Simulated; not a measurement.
# HfMn6Ge6, a composed functional: a self-consistent calculation at fixed positions

Program: an electronic-structure code (development build), plane waves with its own PAW datasets. The cell is a slab in vacuum. It was generated, and needn't be a real material.

## Input

Lengths are in Å, energies in eV and positions fractional. Keys for the starting density, mixing and convergence are left out.

```yaml
crystal:
  lattice:
    - [5.250697, 0.0, 0.0]
    - [-2.617314, 4.572631, 0.0]
    - [0.0, 0.0, 23.1865188]
  atoms:
    - { symbol: Hf, position: [0.009338, 0.010046, 0.63134599] }
    - { symbol: Mn, position: [0.497834, 0.018859, 0.37098926] }
    - { symbol: Mn, position: [0.493024, 0.495003, 0.36659233] }
    - { symbol: Mn, position: [0.003274, 0.499805, 0.3669593] }
    - { symbol: Mn, position: [0.026305, 0.526453, 0.54535995] }
    - { symbol: Mn, position: [0.511361, 0.502841, 0.54810719] }
    - { symbol: Mn, position: [0.513625, 0.015556, 0.54511392] }
    - { symbol: Ge, position: [0.340685, 0.668507, 0.46222458] }
    - { symbol: Ge, position: [0.677006, 0.334867, 0.45838978] }
    - { symbol: Ge, position: [0.347175, 0.679627, 0.63340767] }
    - { symbol: Ge, position: [0.667427, 0.339445, 0.63209076] }
    - { symbol: Ge, position: [0.987797, 0.9952, 0.39937493] }
    - { symbol: Ge, position: [0.001257, 0.988581, 0.51280754] }
kpoints:
  mp_grid: { grid: [4, 4, 1], shift: [0.0, 0.0, 0.0] }
magnetization:
  spin_polarized: false
scf:
  occupations: { method: fermi_dirac, width: 0.0625 }
  lower_state_search: "off"
hamiltonian:
  pseudopotentials: { kind: paw }
  xc: { exchange: pbe, correlation: pbe }
efield:
  axis: 3
  dipole_correction: true
basis:
  ecutwfc: 420
```

## Result

- Free energy: -64878.1786 eV per cell, -4990.6291 eV per atom (its zero depends on the PAW datasets)
- Energy extrapolated to zero smearing: -64878.0314 eV per cell
- Valence electrons: 200
- k-points at the start of the run: 10
- Spin: not polarised

Electrons near each atom are the smooth valence density's integral over a sphere (radii in Å: Hf 1.40, Mn 1.40, Ge 1.40). The spheres may overlap, only waves up to 11 Å⁻¹ are summed, and the values aren't ionic charges.

| Atom | Electrons |
|---|---|
| Hf 1 | 23.74 |
| Mn 2 | 14.43 |
| Mn 3 | 14.34 |
| Mn 4 | 14.34 |
| Mn 5 | 14.78 |
| Mn 6 | 14.76 |
| Mn 7 | 14.76 |
| Ge 8 | 13.09 |
| Ge 9 | 13.08 |
| Ge 10 | 12.99 |
| Ge 11 | 13.02 |
| Ge 12 | 12.87 |
| Ge 13 | 13.02 |

Long-wave Fourier components of the smooth valence density, as its integral over the cell times exp(-iG·r), in electrons:

| h k l | d, Å | Re | Im |
|---|---|---|---|
| 0 0 1 | 23.186 | -161 | 5.42 |
| 0 0 2 | 11.593 | 69.5 | -8.79 |
| 0 0 3 | 7.729 | 18.4 | 10.1 |
| 0 0 4 | 5.797 | -55.4 | -11.4 |
| 0 0 5 | 4.637 | 33.7 | 14.5 |
| 0 1 0 | 4.573 | -3.63 | -0.19 |
| 1 0 0 | 4.557 | -4.86 | -0.32 |
| 1 -1 0 | 4.550 | -3.87 | -2.00 |
| 0 1 1 | 4.486 | 2.27 | 9.37 |
| 0 1 -1 | 4.486 | 4.96 | -10.4 |
| 1 0 1 | 4.471 | 5.65 | 8.36 |
| 1 0 -1 | 4.471 | 4.15 | -8.39 |
| 1 -1 1 | 4.465 | 4.15 | 11.4 |
| 1 -1 -1 | 4.465 | 4.86 | -8.06 |

This state isn't known to be the ground state.
